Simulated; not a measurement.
# HfGaNi, r2SCAN0: a self-consistent calculation at fixed positions

Program: an electronic-structure code (development build), plane waves with its own PAW datasets. The cell is a crystal's, with a point defect. It was generated, and needn't be a real material.

## Input

Lengths are in Å, energies in eV and positions fractional. Keys for the starting density, mixing and convergence are left out.

```yaml
crystal:
  lattice:
    - [0.011958, 3.053398, 3.041953]
    - [2.979186, 0.009531, 3.04438]
    - [3.011971, 3.088611, -0.023255]
  atoms:
    - { symbol: Hf, position: [0.534252, 0.516686, 0.485871] }
    - { symbol: Ga, position: [0.019163, 0.962973, 0.023227] }
    - { symbol: Ni, position: [0.761329, 0.779285, 0.721959] }
kpoints:
  mp_grid: { grid: [3, 3, 3], shift: [0, 0, 0] }
magnetization:
  spin_polarized: false
scf:
  occupations: { method: gaussian, width: 0.0243 }
hamiltonian:
  pseudopotentials: { kind: paw }
  xc: r2scan0
basis:
  ecutwfc: 500
```

## Result

The hybrid ran on the mesh above. Its free energy and density were then corrected to a 5×5×5 mesh, by adding the change that an r2SCAN run showed between the two meshes.

- Free energy: -25361.0640 eV per cell, -8453.6880 eV per atom (its zero depends on the PAW datasets)
- Valence electrons: 57
- k-points at the start of the run: 14
- Spin: not polarised

Electrons near each atom are the smooth valence density's integral over a sphere (radii in Å: Hf 1.40, Ga 1.40, Ni 1.38). The spheres may overlap, only waves up to 11 Å⁻¹ are summed, and the values aren't ionic charges.

| Atom | Electrons |
|---|---|
| Hf 1 | 23.80 |
| Ga 2 | 12.15 |
| Ni 3 | 18.02 |

Long-wave Fourier components of the smooth valence density, as the integral over the cell of the density times exp(-iG·r), in electrons:

| h k l | d, Å | Re | Im |
|---|---|---|---|
| 0 0 1 | 3.541 | -11.8 | 11.3 |
| 1 1 1 | 3.506 | -9.72 | -10.6 |
| 0 1 0 | 3.490 | -6.49 | 18.7 |
| 1 0 0 | 3.487 | -7.67 | 17.5 |
| 1 0 1 | 3.066 | 12.5 | -6.09 |
| 1 1 0 | 3.055 | 12.3 | -0.96 |
| 0 1 1 | 2.989 | 12.6 | 0.61 |
| 0 1 -1 | 2.173 | 30.3 | -3.77 |
| 1 1 2 | 2.156 | 31.3 | -2.09 |
| 2 1 1 | 2.155 | 30.1 | -8.47 |
| 1 0 -1 | 2.144 | 30.5 | -6.46 |
| 1 2 1 | 2.129 | 30.1 | -5.71 |
| 1 -1 0 | 2.125 | 30.7 | -2.72 |
| 1 0 2 | 1.857 | -2.40 | -11.6 |

This state isn't known to be the ground state. Spin polarisation was switched off, and a magnetic state may lie much lower.
